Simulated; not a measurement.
# Cl2O2Sc2, a composed functional: a self-consistent calculation at fixed positions

Program: an electronic-structure code (development build), plane waves with its own PAW datasets. The cell is a known structure type with other elements put in, at an estimated volume, with no exact symmetry. It was generated, and needn't be a real material.

## Input

Lengths are in Å, energies in eV and positions fractional. Keys for the starting density, mixing and convergence are left out.

```yaml
crystal:
  lattice:
    - [3.54210348, -0.03347867, 0.03077873]
    - [-0.03728631, 3.87925735, -0.08841425]
    - [0.07541933, -0.1945243, 8.71945434]
  atoms:
    - { symbol: Cl, position: [0.225892, 0.224443, 0.173051] }
    - { symbol: Cl, position: [0.753658, 0.733825, 0.828313] }
    - { symbol: O, position: [0.756801, 0.756652, 0.460233] }
    - { symbol: O, position: [0.209159, 0.254881, 0.525085] }
    - { symbol: Sc, position: [0.751541, 0.270279, 0.402291] }
    - { symbol: Sc, position: [0.253694, 0.786948, 0.610203] }
kpoints:
  mp_grid: { grid: [5, 5, 2], shift: [0.5, 0.5, 0.5] }
magnetization:
  spin_polarized: false
scf:
  occupations: { method: gaussian, width: 0.0635 }
  lower_state_search: "off"
hamiltonian:
  pseudopotentials: { kind: paw }
  xc: { exchange: r2scan, correlation: pbe }
basis:
  ecutwfc: 500
```

## Result

- Free energy: -7599.5157 eV per cell, -1266.5859 eV per atom (its zero depends on the PAW datasets)
- Energy extrapolated to zero smearing: -7599.5157 eV per cell
- Valence electrons: 48
- k-points at the start of the run: 25
- Spin: not polarised

Electrons near each atom are the smooth valence density's integral over a sphere (radii in Å: Cl 1.28, O 0.95, Sc 1.40). The spheres may overlap, only waves up to 11 Å⁻¹ are summed, and the values aren't ionic charges.

| Atom | Electrons |
|---|---|
| Cl 1 | 6.23 |
| Cl 2 | 6.23 |
| O 3 | 5.83 |
| O 4 | 5.86 |
| Sc 5 | 10.09 |
| Sc 6 | 9.71 |

Long-wave Fourier components of the smooth valence density, as its integral over the cell times exp(-iG·r), in electrons:

| h k l | d, Å | Re | Im |
|---|---|---|---|
| 0 0 1 | 8.712 | -21.1 | -0.03 |
| 0 0 2 | 4.356 | 8.21 | 0.60 |
| 0 1 0 | 3.876 | 1.07 | -0.12 |
| 0 1 -1 | 3.602 | 13.7 | 0.12 |
| 1 0 0 | 3.541 | 2.19 | 0.23 |
| 0 1 1 | 3.484 | -14.2 | 1.01 |
| 1 0 1 | 3.300 | 1.88 | -0.82 |
| 1 0 -1 | 3.262 | -3.97 | 0.07 |
| 0 1 -2 | 2.962 | -2.67 | 1.41 |
| 0 0 3 | 2.904 | -9.48 | -1.49 |
| 0 1 2 | 2.833 | 2.60 | -3.83 |
| 1 0 2 | 2.771 | -18.8 | 0.31 |
| 1 0 -2 | 2.726 | 20.2 | 1.10 |
| 1 -1 0 | 2.639 | 2.87 | -0.97 |

This state isn't known to be the ground state.
